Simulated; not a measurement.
# YOCl, a composed functional: a self-consistent calculation at fixed positions

Program: an electronic-structure code (development build), plane waves with its own PAW datasets. The system is an isolated atom, molecule or cluster in a periodic box.

## Input

Lengths are in Å, energies in eV and positions fractional. Keys for the starting density, mixing and convergence are left out.

```yaml
crystal:
  lattice:
    - [16.15368, 0.0, 0.0]
    - [0.0, 16.15368, 0.0]
    - [0.0, 0.0, 16.15368]
  atoms:
    - { symbol: "Y", position: [0.5, 0.5, 0.5] }
    - { symbol: O, position: [0.5, 0.5, 0.646749046] }
    - { symbol: Cl, position: [0.5, 0.5, 0.321832179] }
kpoints:
  mp_grid: { grid: [1, 1, 1], shift: [0, 0, 0] }
magnetization:
  spin_polarized: false
scf:
  occupations: { method: gaussian, width: 0.1197 }
hamiltonian:
  pseudopotentials: { kind: paw }
  xc:
    exchange: pbe
    correlation: pbe
    exx: { coeff: 0.457, omega: 0.1 }
basis:
  ecutwfc: 420
```

## Result

- Free energy: -5498.3017 eV per cell, -1832.7672 eV per atom (its zero depends on the PAW datasets)
- Valence electrons: 24
- k-points at the start of the run: 1
- Spin: not polarised

Electrons near each atom are the smooth valence density's integral over a sphere (radii in Å: Y 1.40, O 0.95, Cl 1.28). The spheres may overlap, only waves up to 11 Å⁻¹ are summed, and the values aren't ionic charges.

| Atom | Electrons |
|---|---|
| Y 1 | 8.53 |
| O 2 | 5.40 |
| Cl 3 | 6.17 |

Long-wave Fourier components of the smooth valence density, as its integral over the cell times exp(-iG·r), in electrons:

| h k l | d, Å | Re | Im |
|---|---|---|---|
| 0 0 1 | 16.154 | -16.6 | -1.16 |
| 0 1 0 | 16.154 | -23.5 | 0.00 |
| 1 0 0 | 16.154 | -23.5 | 0.00 |
| 0 1 1 | 11.422 | 16.3 | 1.08 |
| 0 1 -1 | 11.422 | 16.3 | -1.08 |
| 1 0 1 | 11.422 | 16.3 | 1.08 |
| 1 0 -1 | 11.422 | 16.3 | -1.08 |
| 1 1 0 | 11.422 | 22.9 | 0.00 |
| 1 -1 0 | 11.422 | 22.9 | 0.00 |
| 1 1 1 | 9.326 | -15.9 | -0.99 |
| 1 1 -1 | 9.326 | -15.9 | 0.99 |
| 1 -1 1 | 9.326 | -15.9 | -0.99 |
| 1 -1 -1 | 9.326 | -15.9 | 0.99 |
| 0 0 2 | 8.077 | 2.61 | -0.95 |

This state isn't known to be the ground state.
